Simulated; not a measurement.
# Eu2Tl2F4, PBEsol: a self-consistent calculation at fixed positions

Program: an electronic-structure code (development build), plane waves with its own PAW datasets. The cell is a known structure type with other elements put in, then strained and with its atoms displaced. It was generated, and needn't be a real material.

## Input

Lengths are in Å, energies in eV and positions fractional. Keys for the starting density, mixing and convergence are left out.

```yaml
crystal:
  lattice:
    - [4.08895, -0.101882, -0.09407]
    - [-0.101882, 4.252527, -0.030966]
    - [-0.20897, -0.068789, 9.329199]
  atoms:
    - { symbol: Eu, position: [0.487945, 0.004637, 0.171342] }
    - { symbol: Eu, position: [0.004848, 0.496635, 0.831805] }
    - { symbol: Tl, position: [0.009429, 0.001954, 0.505408] }
    - { symbol: Tl, position: [0.482349, 0.486102, 0.504152] }
    - { symbol: F, position: [0.982873, 0.508888, 0.33358] }
    - { symbol: F, position: [0.511702, 0.997026, 0.65242] }
    - { symbol: F, position: [0.002473, 0.006526, 0.996439] }
    - { symbol: F, position: [0.520328, 0.481296, 0.001591] }
kpoints:
  mp_grid: { grid: [5, 4, 2], shift: [0.0, 0.5, 0.5] }
magnetization:
  spin_polarized: false
scf:
  occupations: { method: fermi_dirac }
  lower_state_search: "off"
hamiltonian:
  pseudopotentials: { kind: paw }
  xc: pbesol
basis:
  ecutwfc: 420
```

## Result

- Free energy: -43113.1595 eV per cell, -5389.1449 eV per atom (its zero depends on the PAW datasets)
- Energy extrapolated to zero smearing: -43112.1920 eV per cell
- Valence electrons: 88
- k-points at the start of the run: 20
- Spin: not polarised

Electrons near each atom are the smooth valence density's integral over a sphere (radii in Å: Eu 1.40, Tl 1.40, F 0.96). The spheres may overlap, only waves up to 11 Å⁻¹ are summed, and the values aren't ionic charges.

| Atom | Electrons |
|---|---|
| Eu 1 | 14.67 |
| Eu 2 | 14.68 |
| Tl 3 | 11.39 |
| Tl 4 | 11.38 |
| F 5 | 6.63 |
| F 6 | 6.65 |
| F 7 | 6.67 |
| F 8 | 6.66 |

Long-wave Fourier components of the smooth valence density, as its integral over the cell times exp(-iG·r), in electrons:

| h k l | d, Å | Re | Im |
|---|---|---|---|
| 0 0 1 | 9.321 | -2.72 | 0.33 |
| 0 0 2 | 4.660 | 13.1 | -1.19 |
| 0 1 0 | 4.248 | 0.03 | -2.09 |
| 1 0 0 | 4.082 | 0.14 | -0.98 |
| 0 1 -1 | 3.890 | -0.77 | 9.40 |
| 0 1 1 | 3.842 | -0.50 | -10.5 |
| 1 0 -1 | 3.804 | 0.87 | -9.34 |
| 1 0 1 | 3.678 | 0.45 | 10.9 |
| 0 1 -2 | 3.166 | 0.88 | 25.5 |
| 1 0 -2 | 3.143 | 0.07 | -27.8 |
| 0 1 2 | 3.114 | 0.35 | -28.3 |
| 0 0 3 | 3.107 | -11.9 | 3.52 |
| 1 -1 0 | 3.019 | -5.71 | -2.28 |
| 1 0 2 | 3.003 | -1.03 | 26.1 |

This state isn't known to be the ground state.
